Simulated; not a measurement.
# Ga10Mn4, PBE: a self-consistent calculation at fixed positions

Program: an electronic-structure code (development build), plane waves with its own PAW datasets. The cell is strained, with displaced atoms. It was generated, and needn't be a real material.

## Input

Lengths are in Å, energies in eV and positions fractional. Keys for the starting density, mixing and convergence are left out.

```yaml
crystal:
  lattice:
    - [8.89539, -0.091442, -0.042353]
    - [-0.091442, 8.561616, -0.090176]
    - [-0.012953, -0.027579, 2.674912]
  atoms:
    - { symbol: Ga, position: [0.515826, 0.017027, 0.908626] }
    - { symbol: Ga, position: [0.016537, 0.488851, 0.904864] }
    - { symbol: Ga, position: [0.185686, 0.077003, 0.87614] }
    - { symbol: Ga, position: [0.915405, 0.204207, 0.045259] }
    - { symbol: Ga, position: [0.79558, 0.964025, 0.998823] }
    - { symbol: Ga, position: [0.09783, 0.781992, 0.064332] }
    - { symbol: Ga, position: [0.705692, 0.417649, 0.976673] }
    - { symbol: Ga, position: [0.418916, 0.272095, 0.043418] }
    - { symbol: Ga, position: [0.322729, 0.568731, 0.067122] }
    - { symbol: Ga, position: [0.529962, 0.694943, 0.027761] }
    - { symbol: Mn, position: [0.671931, 0.182843, 0.49151] }
    - { symbol: Mn, position: [0.864656, 0.703467, 0.480697] }
    - { symbol: Mn, position: [0.311906, 0.8234, 0.509988] }
    - { symbol: Mn, position: [0.200833, 0.294447, 0.495662] }
kpoints:
  mp_grid: { grid: [2, 2, 7], shift: [0.0, 0.5, 0.5] }
magnetization:
  spin_polarized: false
scf:
  occupations: { method: fermi_dirac }
  lower_state_search: "off"
hamiltonian:
  pseudopotentials: { kind: paw }
  xc: pbe
basis:
  ecutwfc: 420
```

## Result

- Free energy: -53421.7599 eV per cell, -3815.8400 eV per atom (its zero depends on the PAW datasets)
- Energy extrapolated to zero smearing: -53421.4865 eV per cell
- Valence electrons: 190
- k-points at the start of the run: 14
- Spin: not polarised

Electrons near each atom are the smooth valence density's integral over a sphere (radii in Å: Ga 1.40, Mn 1.40). The spheres may overlap, only waves up to 11 Å⁻¹ are summed, and the values aren't ionic charges.

| Atom | Electrons |
|---|---|
| Ga 1 | 12.49 |
| Ga 2 | 12.20 |
| Ga 3 | 12.51 |
| Ga 4 | 12.37 |
| Ga 5 | 12.37 |
| Ga 6 | 12.50 |
| Ga 7 | 12.20 |
| Ga 8 | 12.45 |
| Ga 9 | 12.52 |
| Ga 10 | 12.33 |
| Mn 11 | 15.15 |
| Mn 12 | 14.50 |
| Mn 13 | 14.92 |
| Mn 14 | 15.03 |

Long-wave Fourier components of the smooth valence density, as its integral over the cell times exp(-iG·r), in electrons:

| h k l | d, Å | Re | Im |
|---|---|---|---|
| 1 0 0 | 8.894 | -1.06 | -6.85 |
| 0 1 0 | 8.559 | 5.20 | -6.71 |
| 1 -1 0 | 6.233 | -14.1 | 0.55 |
| 1 1 0 | 6.103 | 0.09 | 7.19 |
| 2 0 0 | 4.447 | -14.4 | 4.55 |
| 0 2 0 | 4.279 | -24.9 | -8.99 |
| 2 -1 0 | 3.981 | 8.80 | -15.0 |
| 2 1 0 | 3.912 | -22.3 | 5.04 |
| 1 -2 0 | 3.888 | -9.52 | 5.64 |
| 1 2 0 | 3.825 | 6.84 | 12.0 |
| 2 -2 0 | 3.116 | -3.09 | 5.62 |
| 2 2 0 | 3.051 | 0.69 | -18.6 |
| 3 0 0 | 2.965 | -7.43 | 4.23 |
| 0 3 0 | 2.853 | 0.15 | -4.66 |

This state isn't known to be the ground state.
